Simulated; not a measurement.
# V2N2, r2SCAN: a self-consistent calculation at fixed positions

Program: an electronic-structure code (development build), plane waves with its own PAW datasets. The cell is a known structure type with other elements put in, at an estimated volume. It was generated, and needn't be a real material.

## Input

Lengths are in Å, energies in eV and positions fractional. Keys for the starting density, mixing and convergence are left out.

```yaml
crystal:
  lattice:
    - [4.19972624, 2.09986312, 2.09986312]
    - [2.09986312, 4.19972624, 2.09986312]
    - [2.09986312, 2.09986312, 4.19972624]
  atoms:
    - { symbol: V, position: [0.0, 0.0, 0.0], spin: 2.0 }
    - { symbol: V, position: [0.5, 0.5, 0.5], spin: 2.0 }
    - { symbol: "N", position: [0.25, 0.25, 0.25] }
    - { symbol: "N", position: [0.75, 0.75, 0.75] }
kpoints:
  mp_grid: { grid: [7, 7, 7], shift: [0.5, 0.5, 0.5] }
magnetization:
  spin_polarized: true
scf:
  occupations: { method: fermi_dirac, width: 0.0139 }
hamiltonian:
  pseudopotentials: { kind: paw }
  xc: r2scan
basis:
  ecutwfc: 500
```

## Result

- Free energy: -6608.6045 eV per cell, -1652.1511 eV per atom (its zero depends on the PAW datasets)
- Energy extrapolated to zero smearing: -6608.6035 eV per cell
- Valence electrons: 36
- k-points at the start of the run: 172 (the crystal's symmetry wasn't imposed)
- Spin: collinear
- Total spin moment of the cell: about 0.0 μB

Electrons near each atom are the smooth valence density's integral over a sphere (radii in Å: V 1.40, N 1.02). The spheres may overlap, only waves up to 11 Å⁻¹ are summed, and the values aren't ionic charges. The spin moments are the program's own, from other spheres that don't overlap.

| Atom | Electrons | Spin moment, μB |
|---|---|---|
| V 1 | 12.77 | -1.27 |
| V 2 | 12.77 | 1.27 |
| N 3 | 5.07 | 0.00 |
| N 4 | 5.07 | 0.00 |

Long-wave Fourier components of the smooth valence density, as its integral over the cell times exp(-iG·r), in electrons:

| h k l | d, Å | Re | Im |
|---|---|---|---|
| 0 1 1 | 2.425 | 8.36 | 0.00 |
| 1 0 1 | 2.425 | 8.37 | 0.00 |
| 1 1 0 | 2.425 | 8.37 | 0.00 |
| 2 2 2 | 2.425 | 8.41 | 0.00 |
| 1 1 2 | 2.100 | 16.6 | 0.00 |
| 1 2 1 | 2.100 | 16.6 | 0.00 |
| 2 1 1 | 2.100 | 16.6 | 0.00 |
| 2 1 2 | 1.927 | 0.02 | 0.00 |
| 2 2 1 | 1.927 | -0.02 | 0.00 |
| 2 2 3 | 1.617 | 0.02 | 0.00 |
| 2 3 2 | 1.617 | -0.02 | 0.00 |
| 3 2 3 | 1.485 | 9.38 | 0.00 |
| 3 3 2 | 1.485 | 9.38 | 0.00 |
| 0 1 -1 | 1.485 | 9.29 | 0.00 |

This state isn't known to be the ground state.
